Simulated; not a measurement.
# Sr4Zn4As6, r2SCAN: a self-consistent calculation at fixed positions

Program: an electronic-structure code (development build), plane waves with its own PAW datasets. The cell is strained, with displaced atoms. It was generated, and needn't be a real material.

## Input

Lengths are in Å, energies in eV and positions fractional. Keys for the starting density, mixing and convergence are left out.

```yaml
crystal:
  lattice:
    - [-0.032024, 4.177604, -0.024736]
    - [7.839609, -2.149519, -0.016505]
    - [-0.97904, 2.152307, -9.401037]
  atoms:
    - { symbol: Sr, position: [0.216937, 0.860568, 0.346947] }
    - { symbol: Sr, position: [0.723897, 0.120544, 0.655374] }
    - { symbol: Sr, position: [0.368911, 0.73378, 0.938542] }
    - { symbol: Sr, position: [0.653354, 0.246191, 0.043818] }
    - { symbol: Zn, position: [0.083075, 0.758408, 0.693741] }
    - { symbol: Zn, position: [0.967544, 0.224609, 0.310384] }
    - { symbol: Zn, position: [0.464683, 0.477312, 0.661395] }
    - { symbol: Zn, position: [0.602349, 0.539814, 0.336829] }
    - { symbol: As, position: [0.099097, 0.030393, 0.871603] }
    - { symbol: As, position: [0.914311, 0.991995, 0.124666] }
    - { symbol: As, position: [0.161207, 0.510529, 0.220311] }
    - { symbol: As, position: [0.81855, 0.471556, 0.797742] }
    - { symbol: As, position: [0.34847, 0.229873, 0.452731] }
    - { symbol: As, position: [0.568025, 0.748039, 0.535951] }
kpoints:
  mp_grid: { grid: [5, 3, 2], shift: [0.0, 0.5, 0.0] }
magnetization:
  spin_polarized: false
scf:
  occupations: { method: fermi_dirac, width: 0.0205 }
  lower_state_search: "off"
hamiltonian:
  pseudopotentials: { kind: paw }
  xc: r2scan
basis:
  ecutwfc: 500
```

## Result

- Free energy: -56721.6874 eV per cell, -4051.5491 eV per atom (its zero depends on the PAW datasets)
- Energy extrapolated to zero smearing: -56721.6874 eV per cell
- Valence electrons: 178
- k-points at the start of the run: 16
- Spin: not polarised

Electrons near each atom are the smooth valence density's integral over a sphere (radii in Å: Sr 1.40, Zn 1.40, As 1.40). The spheres may overlap, only waves up to 11 Å⁻¹ are summed, and the values aren't ionic charges.

| Atom | Electrons |
|---|---|
| Sr 1 | 8.16 |
| Sr 2 | 8.14 |
| Sr 3 | 8.07 |
| Sr 4 | 8.12 |
| Zn 5 | 11.47 |
| Zn 6 | 11.55 |
| Zn 7 | 11.46 |
| Zn 8 | 11.55 |
| As 9 | 14.29 |
| As 10 | 14.32 |
| As 11 | 14.40 |
| As 12 | 14.40 |
| As 13 | 14.31 |
| As 14 | 14.45 |

Long-wave Fourier components of the smooth valence density, as its integral over the cell times exp(-iG·r), in electrons:

| h k l | d, Å | Re | Im |
|---|---|---|---|
| 0 0 1 | 9.392 | -14.1 | -0.11 |
| 0 1 0 | 7.785 | -6.98 | -1.48 |
| 0 1 -1 | 6.306 | 27.9 | -2.45 |
| 0 1 1 | 5.724 | 0.92 | -4.10 |
| 0 0 2 | 4.696 | -19.3 | 5.59 |
| 0 1 -2 | 4.208 | 15.9 | 1.84 |
| 1 -1 1 | 3.988 | 11.5 | -5.64 |
| 1 0 0 | 3.942 | 6.64 | -3.48 |
| 1 -1 0 | 3.928 | 16.9 | 1.40 |
| 1 0 1 | 3.920 | 19.8 | -1.74 |
| 0 2 0 | 3.893 | 8.49 | -9.37 |
| 0 1 2 | 3.857 | 34.5 | -1.35 |
| 0 2 -1 | 3.728 | 32.0 | 2.01 |
| 0 2 1 | 3.477 | 26.5 | 2.16 |

This state isn't known to be the ground state.
